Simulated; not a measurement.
# C4La2Si4, PBE: a self-consistent calculation at fixed positions

Program: an electronic-structure code (development build), plane waves with its own PAW datasets. The cell is a known structure type with other elements put in, at an estimated volume. It was generated, and needn't be a real material.

## Input

Lengths are in Å, energies in eV and positions fractional. Keys for the starting density, mixing and convergence are left out.

```yaml
crystal:
  lattice:
    - [4.152466, 0.0, 0.0]
    - [0.0, 4.152466, 0.0]
    - [0.0, 0.0, 8.609266]
  atoms:
    - { symbol: C, position: [0.173, 0.5, 0.25] }
    - { symbol: C, position: [0.5, 0.827, 0.75] }
    - { symbol: C, position: [0.827, 0.5, 0.25] }
    - { symbol: C, position: [0.5, 0.173, 0.75] }
    - { symbol: La, position: [0.0, 0.0, 0.0] }
    - { symbol: La, position: [0.0, 0.0, 0.5] }
    - { symbol: Si, position: [0.5, 0.226, 0.25] }
    - { symbol: Si, position: [0.226, 0.5, 0.75] }
    - { symbol: Si, position: [0.5, 0.774, 0.25] }
    - { symbol: Si, position: [0.774, 0.5, 0.75] }
kpoints:
  mp_grid: { grid: [4, 4, 2], shift: [0.0, 0.0, 0.5] }
magnetization:
  spin_polarized: false
scf:
  occupations: { method: fermi_dirac }
  lower_state_search: "off"
hamiltonian:
  pseudopotentials: { kind: paw }
  xc: pbe
basis:
  ecutwfc: 420
```

## Result

- Free energy: -16041.8832 eV per cell, -1604.1883 eV per atom (its zero depends on the PAW datasets)
- Energy extrapolated to zero smearing: -16041.8428 eV per cell
- Valence electrons: 54
- k-points at the start of the run: 6
- Spin: not polarised

Electrons near each atom are the smooth valence density's integral over a sphere (radii in Å: C 1.06, La 1.40, Si 1.40). The spheres may overlap, only waves up to 11 Å⁻¹ are summed, and the values aren't ionic charges.

| Atom | Electrons |
|---|---|
| C 1 | 4.40 |
| C 2 | 4.40 |
| C 3 | 4.40 |
| C 4 | 4.40 |
| La 5 | 8.27 |
| La 6 | 8.27 |
| Si 7 | 5.05 |
| Si 8 | 5.05 |
| Si 9 | 5.05 |
| Si 10 | 5.05 |

Long-wave Fourier components of the smooth valence density, as its integral over the cell times exp(-iG·r), in electrons:

| h k l | d, Å | Re | Im |
|---|---|---|---|
| 0 0 2 | 4.305 | -8.43 | 0.00 |
| 0 1 0 | 4.152 | 5.66 | 0.00 |
| 1 0 0 | 4.152 | 5.66 | 0.00 |
| 0 1 1 | 3.740 | 0.00 | 4.02 |
| 0 1 -1 | 3.740 | 0.00 | -4.02 |
| 1 0 1 | 3.740 | 0.00 | -4.02 |
| 1 0 -1 | 3.740 | 0.00 | 4.02 |
| 0 1 2 | 2.989 | 12.3 | 0.00 |
| 0 1 -2 | 2.989 | 12.3 | 0.00 |
| 1 0 2 | 2.989 | 12.3 | 0.00 |
| 1 0 -2 | 2.989 | 12.3 | 0.00 |
| 1 1 0 | 2.936 | 2.58 | 0.00 |
| 1 -1 0 | 2.936 | 2.58 | 0.00 |
| 1 1 2 | 2.426 | 8.91 | 0.00 |

This state isn't known to be the ground state.
